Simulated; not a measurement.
# RbZn4As3, PBE with spin-orbit coupling: a self-consistent calculation at fixed positions

Program: an electronic-structure code (development build), plane waves with its own PAW datasets. The cell matches entry 4326074 of the Crystallography Open Database, at 1.008 times its volume per atom.

## Input

Lengths are in Å, energies in eV and positions fractional. Keys for the starting density, mixing and convergence are left out.

```yaml
crystal:
  lattice:
    - [4.18187327, 0.0, 0.0]
    - [0.0, 4.18187327, 0.0]
    - [0.0, 0.0, 10.38099863]
  atoms:
    - { symbol: Rb, position: [0.0, 0.0, 0.5] }
    - { symbol: Zn, position: [0.0, 0.5, 0.15912] }
    - { symbol: Zn, position: [0.5, 0.0, 0.15912] }
    - { symbol: Zn, position: [0.0, 0.5, 0.84088] }
    - { symbol: Zn, position: [0.5, 0.0, 0.84088] }
    - { symbol: As, position: [0.5, 0.5, 0.29233] }
    - { symbol: As, position: [0.5, 0.5, 0.70767] }
    - { symbol: As, position: [0.0, 0.0, 0.0] }
kpoints:
  mp_grid: { grid: [4, 4, 2], shift: [0.5, 0.5, 0.0] }
magnetization:
  noncollinear: true
  spin_orbit: true
scf:
  occupations: { method: cold, width: 0.0338 }
hamiltonian:
  pseudopotentials: { kind: paw_fr }
  xc: pbe
basis:
  ecutwfc: 420
```

## Result

- Free energy: -31115.5919 eV per cell, -3889.4490 eV per atom (its zero depends on the PAW datasets)
- Energy extrapolated to zero smearing: -31115.5919 eV per cell
- Valence electrons: 102
- k-points at the start of the run: 6
- Spin: spinor wavefunctions, with every site's spin moment under 0.01 μB

Electrons near each atom are the smooth valence density's integral over a sphere (radii in Å: Rb 1.40, Zn 1.40, As 1.40). The spheres may overlap, only waves up to 11 Å⁻¹ are summed, and the values aren't ionic charges.

| Atom | Electrons |
|---|---|
| Rb 1 | 7.49 |
| Zn 2 | 11.29 |
| Zn 3 | 11.29 |
| Zn 4 | 11.29 |
| Zn 5 | 11.29 |
| As 6 | 14.19 |
| As 7 | 14.19 |
| As 8 | 14.23 |

Long-wave Fourier components of the smooth valence density, as its integral over the cell times exp(-iG·r), in electrons:

| h k l | d, Å | Re | Im |
|---|---|---|---|
| 0 0 1 | 10.381 | 23.5 | 0.00 |
| 0 0 2 | 5.191 | -20.2 | 0.00 |
| 0 1 0 | 4.182 | -6.42 | 0.00 |
| 1 0 0 | 4.182 | -6.42 | 0.00 |
| 0 1 1 | 3.879 | 12.4 | 0.00 |
| 0 1 -1 | 3.879 | 12.4 | 0.00 |
| 1 0 1 | 3.879 | 12.4 | 0.00 |
| 1 0 -1 | 3.879 | 12.4 | 0.00 |
| 0 0 3 | 3.460 | -13.9 | 0.00 |
| 0 1 2 | 3.256 | 33.5 | 0.00 |
| 0 1 -2 | 3.256 | 33.5 | 0.00 |
| 1 0 2 | 3.256 | 33.5 | 0.00 |
| 1 0 -2 | 3.256 | 33.5 | 0.00 |
| 1 1 0 | 2.957 | 0.70 | 0.00 |

This state isn't known to be the ground state.
